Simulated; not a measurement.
# N2Sm4Se3, a composed functional: a self-consistent calculation at fixed positions

Program: an electronic-structure code (development build), plane waves with its own PAW datasets. The cell is a known structure type with other elements put in, then strained and with its atoms displaced. It was generated, and needn't be a real material.

## Input

Lengths are in Å, energies in eV and positions fractional. Keys for the starting density, mixing and convergence are left out.

```yaml
crystal:
  lattice:
    - [-0.000621, 3.999367, -0.030514]
    - [6.85171, -2.000729, -0.022605]
    - [0.211968, 2.060458, -8.100139]
  atoms:
    - { symbol: "N", position: [0.297866, 0.936512, 0.359142] }
    - { symbol: "N", position: [0.697486, 0.061732, 0.645838] }
    - { symbol: Sm, position: [0.282026, 0.727631, 0.140021] }
    - { symbol: Sm, position: [0.734368, 0.262961, 0.852222] }
    - { symbol: Se, position: [0.404243, 0.568498, 0.779244] }
    - { symbol: Se, position: [0.596044, 0.439862, 0.217066] }
    - { symbol: Se, position: [0.994478, 0.992948, 0.99369] }
    - { symbol: Sm, position: [0.1218, 0.866427, 0.648388] }
    - { symbol: Sm, position: [0.904741, 0.132196, 0.362809] }
kpoints:
  mp_grid: { grid: [5, 3, 3], shift: [0.5, 0.5, 0.0] }
magnetization:
  spin_polarized: false
scf:
  occupations: { method: fermi_dirac }
  lower_state_search: "off"
hamiltonian:
  pseudopotentials: { kind: paw }
  xc: { exchange: { pbe: 0.2, slater: 0.8 }, correlation: pbe }
basis:
  ecutwfc: 420
```

## Result

- Free energy: -48971.6993 eV per cell, -5441.2999 eV per atom (its zero depends on the PAW datasets)
- Energy extrapolated to zero smearing: -48970.1641 eV per cell
- Valence electrons: 122
- k-points at the start of the run: 23
- Spin: not polarised

Electrons near each atom are the smooth valence density's integral over a sphere (radii in Å: N 1.02, Sm 1.40, Se 1.40). The spheres may overlap, only waves up to 11 Å⁻¹ are summed, and the values aren't ionic charges.

| Atom | Electrons |
|---|---|
| N 1 | 4.68 |
| N 2 | 4.74 |
| Sm 3 | 13.70 |
| Sm 4 | 13.75 |
| Se 5 | 15.01 |
| Se 6 | 15.02 |
| Se 7 | 15.08 |
| Sm 8 | 13.73 |
| Sm 9 | 13.72 |

Long-wave Fourier components of the smooth valence density, as its integral over the cell times exp(-iG·r), in electrons:

| h k l | d, Å | Re | Im |
|---|---|---|---|
| 0 0 1 | 8.083 | 14.8 | 1.82 |
| 0 1 0 | 6.848 | 11.9 | 1.42 |
| 0 1 1 | 5.309 | -11.6 | 3.18 |
| 0 1 -1 | 5.145 | -5.52 | -0.29 |
| 0 0 2 | 4.041 | -22.8 | 0.63 |
| 1 0 1 | 3.754 | -0.19 | 1.51 |
| 1 -1 1 | 3.740 | -0.02 | -1.72 |
| 1 -1 0 | 3.731 | 1.49 | 1.68 |
| 1 0 0 | 3.715 | 2.31 | -0.76 |
| 0 1 2 | 3.530 | 55.1 | 2.35 |
| 0 1 -2 | 3.433 | 1.53 | -2.45 |
| 0 2 0 | 3.424 | 12.8 | -0.92 |
| 0 2 1 | 3.189 | 3.86 | -0.15 |
| 1 0 2 | 3.161 | 9.45 | 3.92 |

This state isn't known to be the ground state.
